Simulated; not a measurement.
# Sb12Ir4, r2SCAN: a self-consistent calculation at fixed positions

Program: an electronic-structure code (development build), plane waves with its own PAW datasets. The cell matches entry 2310426 of the Crystallography Open Database, at 0.991 times its volume per atom.

## Input

Lengths are in Å, energies in eV and positions fractional. Keys for the starting density, mixing and convergence are left out.

```yaml
crystal:
  lattice:
    - [-4.610125, 4.610125, 4.610125]
    - [4.610125, -4.610125, 4.610125]
    - [4.610125, 4.610125, -4.610125]
  atoms:
    - { symbol: Sb, position: [0.5, 0.157, 0.343] }
    - { symbol: Sb, position: [0.814, 0.157, 0.657] }
    - { symbol: Sb, position: [0.5, 0.843, 0.657] }
    - { symbol: Sb, position: [0.186, 0.843, 0.343] }
    - { symbol: Sb, position: [0.343, 0.5, 0.157] }
    - { symbol: Sb, position: [0.657, 0.814, 0.157] }
    - { symbol: Sb, position: [0.657, 0.5, 0.843] }
    - { symbol: Sb, position: [0.343, 0.186, 0.843] }
    - { symbol: Sb, position: [0.157, 0.343, 0.5] }
    - { symbol: Sb, position: [0.157, 0.657, 0.814] }
    - { symbol: Sb, position: [0.843, 0.657, 0.5] }
    - { symbol: Sb, position: [0.843, 0.343, 0.186] }
    - { symbol: Ir, position: [0.5, 0.5, 0.5] }
    - { symbol: Ir, position: [0.0, 0.0, 0.5] }
    - { symbol: Ir, position: [0.5, 0.0, 0.0] }
    - { symbol: Ir, position: [0.0, 0.5, 0.0] }
kpoints:
  mp_grid: { grid: [3, 3, 3], shift: [0.0, 0.0, 0.0] }
magnetization:
  spin_polarized: false
scf:
  occupations: { method: fermi_dirac, width: 0.0299 }
  lower_state_search: "off"
hamiltonian:
  pseudopotentials: { kind: paw }
  xc: r2scan
basis:
  ecutwfc: 500
```

## Result

- Free energy: -125790.4573 eV per cell, -7861.9036 eV per atom (its zero depends on the PAW datasets)
- Energy extrapolated to zero smearing: -125790.4572 eV per cell
- Valence electrons: 248
- k-points at the start of the run: 4
- Spin: not polarised

Electrons near each atom are the smooth valence density's integral over a sphere (radii in Å: Sb 1.40, Ir 1.40). The spheres may overlap, only waves up to 11 Å⁻¹ are summed, and the values aren't ionic charges.

| Atom | Electrons |
|---|---|
| Sb 1 | 13.22 |
| Sb 2 | 13.22 |
| Sb 3 | 13.22 |
| Sb 4 | 13.22 |
| Sb 5 | 13.22 |
| Sb 6 | 13.22 |
| Sb 7 | 13.22 |
| Sb 8 | 13.22 |
| Sb 9 | 13.22 |
| Sb 10 | 13.22 |
| Sb 11 | 13.22 |
| Sb 12 | 13.22 |
| Ir 13 | 16.29 |
| Ir 14 | 16.29 |
| Ir 15 | 16.29 |
| Ir 16 | 16.29 |

Long-wave Fourier components of the smooth valence density, as its integral over the cell times exp(-iG·r), in electrons:

| h k l | d, Å | Re | Im |
|---|---|---|---|
| 0 0 1 | 6.520 | -15.9 | 0.00 |
| 0 1 0 | 6.520 | -15.9 | 0.00 |
| 0 1 -1 | 6.520 | -15.9 | 0.00 |
| 1 0 0 | 6.520 | -15.9 | 0.00 |
| 1 0 -1 | 6.520 | -15.9 | 0.00 |
| 1 -1 0 | 6.520 | -15.9 | 0.00 |
| 1 1 -1 | 4.610 | -43.9 | 0.00 |
| 1 -1 1 | 4.610 | -43.9 | 0.00 |
| 1 -1 -1 | 4.610 | -43.9 | 0.00 |
| 0 1 1 | 3.764 | -12.8 | 0.00 |
| 0 1 -2 | 3.764 | -12.8 | 0.00 |
| 0 2 -1 | 3.764 | -12.8 | 0.00 |
| 1 0 1 | 3.764 | -12.8 | 0.00 |
| 1 0 -2 | 3.764 | -12.8 | 0.00 |

This state isn't known to be the ground state.
